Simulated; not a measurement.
# I6HfRb2, PBE: a self-consistent calculation at fixed positions

Program: an electronic-structure code (development build), plane waves with its own PAW datasets. The cell is a known structure type with other elements put in, at an estimated volume. It was generated, and needn't be a real material.

## Input

Lengths are in Å, energies in eV and positions fractional. Keys for the starting density, mixing and convergence are left out.

```yaml
crystal:
  lattice:
    - [0.0, 5.719424, 5.719424]
    - [5.719424, 0.0, 5.719424]
    - [5.719424, 5.719424, 0.0]
  atoms:
    - { symbol: I, position: [0.7563, 0.2437, 0.2437] }
    - { symbol: I, position: [0.2437, 0.7563, 0.2437] }
    - { symbol: I, position: [0.2437, 0.7563, 0.7563] }
    - { symbol: I, position: [0.7563, 0.2437, 0.7563] }
    - { symbol: I, position: [0.2437, 0.2437, 0.7563] }
    - { symbol: I, position: [0.7563, 0.7563, 0.2437] }
    - { symbol: Hf, position: [0.0, 0.0, 0.0] }
    - { symbol: Rb, position: [0.25, 0.25, 0.25] }
    - { symbol: Rb, position: [0.75, 0.75, 0.75] }
kpoints:
  mp_grid: { grid: [3, 3, 3], shift: [0.0, 0.0, 0.0] }
magnetization:
  spin_polarized: false
scf:
  occupations: { method: methfessel_paxton, width: 0.274 }
  lower_state_search: "off"
hamiltonian:
  pseudopotentials: { kind: paw }
  xc: pbe
basis:
  ecutwfc: 420
```

## Result

- Free energy: -67344.1981 eV per cell, -7482.6887 eV per atom (its zero depends on the PAW datasets)
- Energy extrapolated to zero smearing: -67344.1981 eV per cell
- Valence electrons: 146
- k-points at the start of the run: 4
- Spin: not polarised

Electrons near each atom are the smooth valence density's integral over a sphere (radii in Å: I 1.40, Hf 1.40, Rb 1.40). The spheres may overlap, only waves up to 11 Å⁻¹ are summed, and the values aren't ionic charges.

| Atom | Electrons |
|---|---|
| I 1 | 15.16 |
| I 2 | 15.16 |
| I 3 | 15.16 |
| I 4 | 15.16 |
| I 5 | 15.16 |
| I 6 | 15.16 |
| Hf 7 | 23.90 |
| Rb 8 | 7.42 |
| Rb 9 | 7.42 |

Long-wave Fourier components of the smooth valence density, as its integral over the cell times exp(-iG·r), in electrons:

| h k l | d, Å | Re | Im |
|---|---|---|---|
| 1 1 1 | 6.604 | 27.0 | 0.00 |
| 0 0 1 | 6.604 | 27.0 | 0.00 |
| 0 1 0 | 6.604 | 27.0 | 0.00 |
| 1 0 0 | 6.604 | 27.0 | 0.00 |
| 0 1 1 | 5.719 | 38.0 | 0.00 |
| 1 0 1 | 5.719 | 38.0 | 0.00 |
| 1 1 0 | 5.719 | 38.0 | 0.00 |
| 1 2 1 | 4.044 | 6.42 | 0.00 |
| 2 1 1 | 4.044 | 6.42 | 0.00 |
| 0 1 -1 | 4.044 | 6.42 | 0.00 |
| 1 0 -1 | 4.044 | 6.42 | 0.00 |
| 1 1 2 | 4.044 | 6.42 | 0.00 |
| 1 -1 0 | 4.044 | 6.42 | 0.00 |
| 0 1 2 | 3.449 | 17.8 | 0.00 |

This state isn't known to be the ground state.
